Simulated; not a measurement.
# N6Bi2Ag2, PBE: a self-consistent calculation at fixed positions

Program: an electronic-structure code (development build), plane waves with its own PAW datasets. The cell is a known structure type with other elements put in, then strained and with its atoms displaced. It was generated, and needn't be a real material.

## Input

Lengths are in Å, energies in eV and positions fractional. Keys for the starting density, mixing and convergence are left out.

```yaml
crystal:
  lattice:
    - [5.763661, -0.19325, 0.027472]
    - [-3.04919, 5.015296, -0.065494]
    - [0.137738, -3.336033, 5.567769]
  atoms:
    - { symbol: "N", position: [0.54738, 0.494106, 0.773737] }
    - { symbol: "N", position: [0.242671, 0.770295, 0.745215] }
    - { symbol: "N", position: [0.900049, 0.219637, 0.784357] }
    - { symbol: "N", position: [0.483725, 0.533407, 0.226152] }
    - { symbol: "N", position: [0.713776, 0.176224, 0.210456] }
    - { symbol: "N", position: [0.055084, 0.751225, 0.220141] }
    - { symbol: Bi, position: [0.33503, 0.703242, 0.048768] }
    - { symbol: Bi, position: [0.672516, 0.341324, 0.968506] }
    - { symbol: Ag, position: [0.131679, 0.283014, 0.430789] }
    - { symbol: Ag, position: [0.88171, 0.745001, 0.627309] }
kpoints:
  mp_grid: { grid: [4, 4, 3], shift: [0.5, 0.5, 0.5] }
magnetization:
  spin_polarized: false
scf:
  occupations: { method: fermi_dirac }
  lower_state_search: "off"
hamiltonian:
  pseudopotentials: { kind: paw }
  xc: pbe
basis:
  ecutwfc: 420
```

## Result

- Free energy: -42258.7232 eV per cell, -4225.8723 eV per atom (its zero depends on the PAW datasets)
- Energy extrapolated to zero smearing: -42258.5492 eV per cell
- Valence electrons: 98
- k-points at the start of the run: 24
- Spin: not polarised

Electrons near each atom are the smooth valence density's integral over a sphere (radii in Å: N 1.02, Bi 1.40, Ag 1.40). The spheres may overlap, only waves up to 11 Å⁻¹ are summed, and the values aren't ionic charges.

| Atom | Electrons |
|---|---|
| N 1 | 4.58 |
| N 2 | 4.53 |
| N 3 | 4.73 |
| N 4 | 4.56 |
| N 5 | 4.60 |
| N 6 | 4.83 |
| Bi 7 | 13.15 |
| Bi 8 | 13.35 |
| Ag 9 | 17.74 |
| Ag 10 | 17.88 |

Long-wave Fourier components of the smooth valence density, as its integral over the cell times exp(-iG·r), in electrons:

| h k l | d, Å | Re | Im |
|---|---|---|---|
| 0 0 1 | 5.532 | 0.57 | 3.69 |
| 1 -1 0 | 4.865 | 3.07 | -0.59 |
| 0 1 -1 | 4.734 | 5.12 | 2.78 |
| 1 0 0 | 4.629 | 9.93 | 1.11 |
| 1 -1 1 | 4.391 | -12.9 | -0.50 |
| 0 1 0 | 4.188 | -17.1 | 2.67 |
| 1 0 -1 | 4.176 | -12.8 | -0.03 |
| 0 1 -2 | 3.201 | -35.5 | -7.48 |
| 1 -1 -1 | 3.195 | -34.4 | -7.08 |
| 1 0 1 | 3.141 | -33.9 | 8.37 |
| 1 -2 1 | 2.931 | 30.3 | 1.92 |
| 2 -1 0 | 2.877 | 27.7 | 1.02 |
| 1 -1 2 | 2.808 | -13.1 | 5.72 |
| 0 0 2 | 2.766 | 2.24 | -5.62 |

This state isn't known to be the ground state.
